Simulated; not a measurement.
# LaS, r2SCAN: a self-consistent calculation at fixed positions

Program: an electronic-structure code (development build), plane waves with its own PAW datasets. The cell is a known structure type with other elements put in, at an estimated volume, with no exact symmetry. It was generated, and needn't be a real material.

## Input

Lengths are in Å, energies in eV and positions fractional. Keys for the starting density, mixing and convergence are left out.

```yaml
crystal:
  lattice:
    - [3.80842781, 0.08314715, -0.04117645]
    - [0.08314715, 3.79711038, -0.06494664]
    - [-0.04238382, -0.06685022, 3.9390193]
  atoms:
    - { symbol: La, position: [0.4772, 0.53648, 0.462754] }
    - { symbol: S, position: [0.980318, 0.958296, 0.044405] }
kpoints:
  mp_grid: { grid: [5, 5, 5], shift: [0.0, 0.0, 0.5] }
magnetization:
  spin_polarized: false
scf:
  occupations: { method: gaussian, width: 0.0112 }
  lower_state_search: "off"
hamiltonian:
  pseudopotentials: { kind: paw }
  xc: r2scan
basis:
  ecutwfc: 500
```

## Result

- Free energy: -7174.1949 eV per cell, -3587.0974 eV per atom (its zero depends on the PAW datasets)
- Energy extrapolated to zero smearing: -7174.1947 eV per cell
- Valence electrons: 17
- k-points at the start of the run: 63
- Spin: not polarised

Electrons near each atom are the smooth valence density's integral over a sphere (radii in Å: La 1.40, S 1.32). The spheres may overlap, only waves up to 11 Å⁻¹ are summed, and the values aren't ionic charges.

| Atom | Electrons |
|---|---|
| La 1 | 8.16 |
| S 2 | 5.29 |

Long-wave Fourier components of the smooth valence density, as its integral over the cell times exp(-iG·r), in electrons:

| h k l | d, Å | Re | Im |
|---|---|---|---|
| 0 0 1 | 3.937 | -1.93 | -2.46 |
| 1 0 0 | 3.805 | -1.80 | -0.33 |
| 0 1 0 | 3.793 | -1.80 | 2.27 |
| 0 1 -1 | 2.778 | 5.03 | -0.35 |
| 1 0 -1 | 2.764 | 5.49 | 0.58 |
| 1 1 0 | 2.746 | 5.40 | 0.55 |
| 1 0 1 | 2.708 | 5.17 | 0.86 |
| 0 1 1 | 2.687 | 5.36 | -0.02 |
| 1 -1 0 | 2.630 | 4.82 | 0.82 |
| 1 1 -1 | 2.295 | -1.07 | 1.46 |
| 1 1 1 | 2.212 | -0.82 | -0.17 |
| 1 -1 1 | 2.196 | -0.61 | -1.51 |
| 1 -1 -1 | 2.178 | -0.81 | -0.12 |
| 0 0 2 | 1.968 | 1.80 | 0.25 |

This state isn't known to be the ground state.
